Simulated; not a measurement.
# Pt4Pb2La4, r2SCAN: a self-consistent calculation at fixed positions

Program: an electronic-structure code (development build), plane waves with its own PAW datasets. The cell is a known structure type with other elements put in, at an estimated volume. It was generated, and needn't be a real material.

## Input

Lengths are in Å, energies in eV and positions fractional. Keys for the starting density, mixing and convergence are left out.

```yaml
crystal:
  lattice:
    - [7.943323, 0.0, 0.0]
    - [0.0, 7.943323, 0.0]
    - [0.0, 0.0, 3.929853]
  atoms:
    - { symbol: Pt, position: [0.3767, 0.8767, 0.0] }
    - { symbol: Pt, position: [0.1233, 0.3767, 0.0] }
    - { symbol: Pt, position: [0.6233, 0.1233, 0.0] }
    - { symbol: Pt, position: [0.8767, 0.6233, 0.0] }
    - { symbol: Pb, position: [0.0, 0.0, 0.0] }
    - { symbol: Pb, position: [0.5, 0.5, 0.0] }
    - { symbol: La, position: [0.1778, 0.6778, 0.5] }
    - { symbol: La, position: [0.3222, 0.1778, 0.5] }
    - { symbol: La, position: [0.8222, 0.3222, 0.5] }
    - { symbol: La, position: [0.6778, 0.8222, 0.5] }
kpoints:
  mp_grid: { grid: [3, 3, 5], shift: [0.5, 0.5, 0.5] }
magnetization:
  spin_polarized: false
scf:
  occupations: { method: fermi_dirac, width: 0.0469 }
  lower_state_search: "off"
hamiltonian:
  pseudopotentials: { kind: paw }
  xc: r2scan
basis:
  ecutwfc: 500
```

## Result

- Free energy: -99059.1337 eV per cell, -9905.9134 eV per atom (its zero depends on the PAW datasets)
- Energy extrapolated to zero smearing: -99059.1169 eV per cell
- Valence electrons: 144
- k-points at the start of the run: 9
- Spin: not polarised

Electrons near each atom are the smooth valence density's integral over a sphere (radii in Å: Pt 1.40, Pb 1.40, La 1.40). The spheres may overlap, only waves up to 11 Å⁻¹ are summed, and the values aren't ionic charges.

| Atom | Electrons |
|---|---|
| Pt 1 | 17.10 |
| Pt 2 | 17.10 |
| Pt 3 | 17.10 |
| Pt 4 | 17.10 |
| Pb 5 | 12.10 |
| Pb 6 | 12.10 |
| La 7 | 8.24 |
| La 8 | 8.24 |
| La 9 | 8.24 |
| La 10 | 8.24 |

Long-wave Fourier components of the smooth valence density, as its integral over the cell times exp(-iG·r), in electrons:

| h k l | d, Å | Re | Im |
|---|---|---|---|
| 1 1 0 | 5.617 | -14.9 | 0.00 |
| 1 -1 0 | 5.617 | -14.9 | 0.00 |
| 0 2 0 | 3.972 | 5.70 | 0.00 |
| 2 0 0 | 3.972 | 5.70 | 0.00 |
| 0 0 1 | 3.930 | 49.4 | 0.00 |
| 1 2 0 | 3.552 | 20.5 | 0.00 |
| 1 -2 0 | 3.552 | -20.5 | 0.00 |
| 2 1 0 | 3.552 | -20.5 | 0.00 |
| 2 -1 0 | 3.552 | 20.5 | 0.00 |
| 1 1 1 | 3.220 | -4.22 | 0.00 |
| 1 1 -1 | 3.220 | -4.22 | 0.00 |
| 1 -1 1 | 3.220 | -4.22 | 0.00 |
| 1 -1 -1 | 3.220 | -4.22 | 0.00 |
| 2 2 0 | 2.808 | 19.4 | 0.00 |

This state isn't known to be the ground state.
